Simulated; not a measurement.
# C4B4Tb2, r2SCAN +U: a self-consistent calculation at fixed positions

Program: an electronic-structure code (development build), plane waves with its own PAW datasets. The cell matches entry 1526163 of the Crystallography Open Database, at 0.966 times its volume per atom.

## Input

Lengths are in Å, energies in eV and positions fractional. Keys for the starting density, mixing and convergence are left out.

```yaml
crystal:
  lattice:
    - [5.29297139, 0.0, 0.0]
    - [0.0, 5.29297139, 0.0]
    - [0.0, 0.0, 3.54722983]
  atoms:
    - { symbol: C, position: [0.1626, 0.6626, 0.5] }
    - { symbol: C, position: [0.3374, 0.1626, 0.5] }
    - { symbol: C, position: [0.8374, 0.3374, 0.5] }
    - { symbol: C, position: [0.6626, 0.8374, 0.5] }
    - { symbol: B, position: [0.3622, 0.8622, 0.5] }
    - { symbol: B, position: [0.1378, 0.3622, 0.5] }
    - { symbol: B, position: [0.6378, 0.1378, 0.5] }
    - { symbol: B, position: [0.8622, 0.6378, 0.5] }
    - { symbol: Tb, position: [0.0, 0.0, 0.0], spin: 6.0 }
    - { symbol: Tb, position: [0.5, 0.5, 0.0], spin: 6.0 }
kpoints:
  mp_grid: { grid: [4, 4, 5], shift: [0.5, 0.5, 0.5] }
magnetization:
  spin_polarized: true
scf:
  occupations: { method: fermi_dirac }
hamiltonian:
  pseudopotentials: { kind: paw }
  xc: r2scan
  hubbard:
    projectors: all-electron-ortho-atomic
    sites: [{ species: Tb, l: f, u_eff: 2.63 }]
basis:
  ecutwfc: 500
```

## Result

- Free energy: -21551.6505 eV per cell, -2155.1650 eV per atom (its zero depends on the PAW datasets)
- Energy extrapolated to zero smearing: -21551.6193 eV per cell
- Valence electrons: 66
- k-points at the start of the run: 40 (the crystal's symmetry wasn't imposed)
- Spin: collinear
- Total spin moment of the cell: about 12.3 μB

Electrons near each atom are the smooth valence density's integral over a sphere (radii in Å: C 1.06, B 1.15, Tb 1.40). The spheres may overlap, only waves up to 11 Å⁻¹ are summed, and the values aren't ionic charges. The spin moments are the program's own, from other spheres that don't overlap.

| Atom | Electrons | Spin moment, μB |
|---|---|---|
| C 1 | 4.41 | -0.01 |
| C 2 | 4.41 | -0.01 |
| C 3 | 4.41 | -0.01 |
| C 4 | 4.41 | -0.01 |
| B 5 | 3.94 | 0.00 |
| B 6 | 3.94 | 0.00 |
| B 7 | 3.94 | 0.00 |
| B 8 | 3.94 | 0.00 |
| Tb 9 | 16.86 | 6.02 |
| Tb 10 | 16.86 | 6.02 |

Long-wave Fourier components of the smooth valence density, as its integral over the cell times exp(-iG·r), in electrons:

| h k l | d, Å | Re | Im |
|---|---|---|---|
| 1 1 0 | 3.743 | 20.5 | 0.00 |
| 1 -1 0 | 3.743 | 20.5 | 0.00 |
| 0 0 1 | 3.547 | 7.80 | 0.00 |
| 0 2 0 | 2.647 | 15.9 | 0.00 |
| 2 0 0 | 2.647 | 15.9 | 0.00 |
| 1 1 1 | 2.575 | 24.1 | 0.00 |
| 1 1 -1 | 2.575 | 24.1 | 0.00 |
| 1 -1 1 | 2.575 | 24.1 | 0.00 |
| 1 -1 -1 | 2.575 | 24.1 | 0.00 |
| 1 2 0 | 2.367 | -2.83 | 0.00 |
| 1 -2 0 | 2.367 | 2.83 | 0.00 |
| 2 1 0 | 2.367 | 2.83 | 0.00 |
| 2 -1 0 | 2.367 | -2.83 | 0.00 |
| 0 2 1 | 2.121 | 19.6 | 0.00 |

This state isn't known to be the ground state. An open f shell has many self-consistent states, and a run often ends in a higher one.
